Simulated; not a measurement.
# BiS2Li, r2SCAN: a self-consistent calculation at fixed positions

Program: an electronic-structure code (development build), plane waves with its own PAW datasets. The cell is a known structure type with other elements put in, then strained and with its atoms displaced. It was generated, and needn't be a real material.

## Input

Lengths are in Å, energies in eV and positions fractional. Keys for the starting density, mixing and convergence are left out.

```yaml
crystal:
  lattice:
    - [1.94196, 3.224716, 0.029317]
    - [-1.939533, 3.223315, 0.098874]
    - [-0.12116, 0.12892, 6.423985]
  atoms:
    - { symbol: Bi, position: [0.999179, 0.019688, 0.003461] }
    - { symbol: S, position: [0.365473, 0.330233, 0.224213] }
    - { symbol: S, position: [0.627924, 0.687616, 0.765873] }
    - { symbol: Li, position: [0.997511, 0.985544, 0.506111] }
kpoints:
  mp_grid: { grid: [5, 5, 3], shift: [0.0, 0.5, 0.5] }
magnetization:
  spin_polarized: false
scf:
  occupations: { method: fermi_dirac }
  lower_state_search: "off"
hamiltonian:
  pseudopotentials: { kind: paw }
  xc: r2scan
basis:
  ecutwfc: 500
```

## Result

- Free energy: -14430.1777 eV per cell, -3607.5444 eV per atom (its zero depends on the PAW datasets)
- Energy extrapolated to zero smearing: -14430.1777 eV per cell
- Valence electrons: 30
- k-points at the start of the run: 38
- Spin: not polarised

Electrons near each atom are the smooth valence density's integral over a sphere (radii in Å: Bi 1.40, S 1.32, Li 1.40). The spheres may overlap, only waves up to 11 Å⁻¹ are summed, and the values aren't ionic charges.

| Atom | Electrons |
|---|---|
| Bi 1 | 12.87 |
| S 2 | 5.48 |
| S 3 | 5.44 |
| Li 4 | 2.47 |

Long-wave Fourier components of the smooth valence density, as the integral over the cell of the density times exp(-iG·r), in electrons:

| h k l | d, Å | Re | Im |
|---|---|---|---|
| 0 0 1 | 6.417 | 11.4 | -0.11 |
| 1 0 0 | 3.326 | 6.29 | -0.01 |
| 0 1 0 | 3.321 | 7.78 | -0.73 |
| 1 1 0 | 3.222 | 8.01 | -0.70 |
| 0 0 2 | 3.208 | 4.50 | -0.88 |
| 0 1 1 | 3.014 | 0.89 | -1.11 |
| 1 0 -1 | 2.966 | 9.34 | 0.07 |
| 1 0 1 | 2.940 | 1.71 | -0.30 |
| 1 1 1 | 2.927 | 10.3 | -1.20 |
| 0 1 -1 | 2.889 | 9.95 | -1.37 |
| 1 1 -1 | 2.834 | 1.03 | -0.67 |
| 0 1 2 | 2.370 | 7.95 | -0.95 |
| 1 0 -2 | 2.322 | 9.82 | 0.33 |
| 1 1 2 | 2.320 | 9.06 | -0.84 |

This state isn't known to be the ground state.
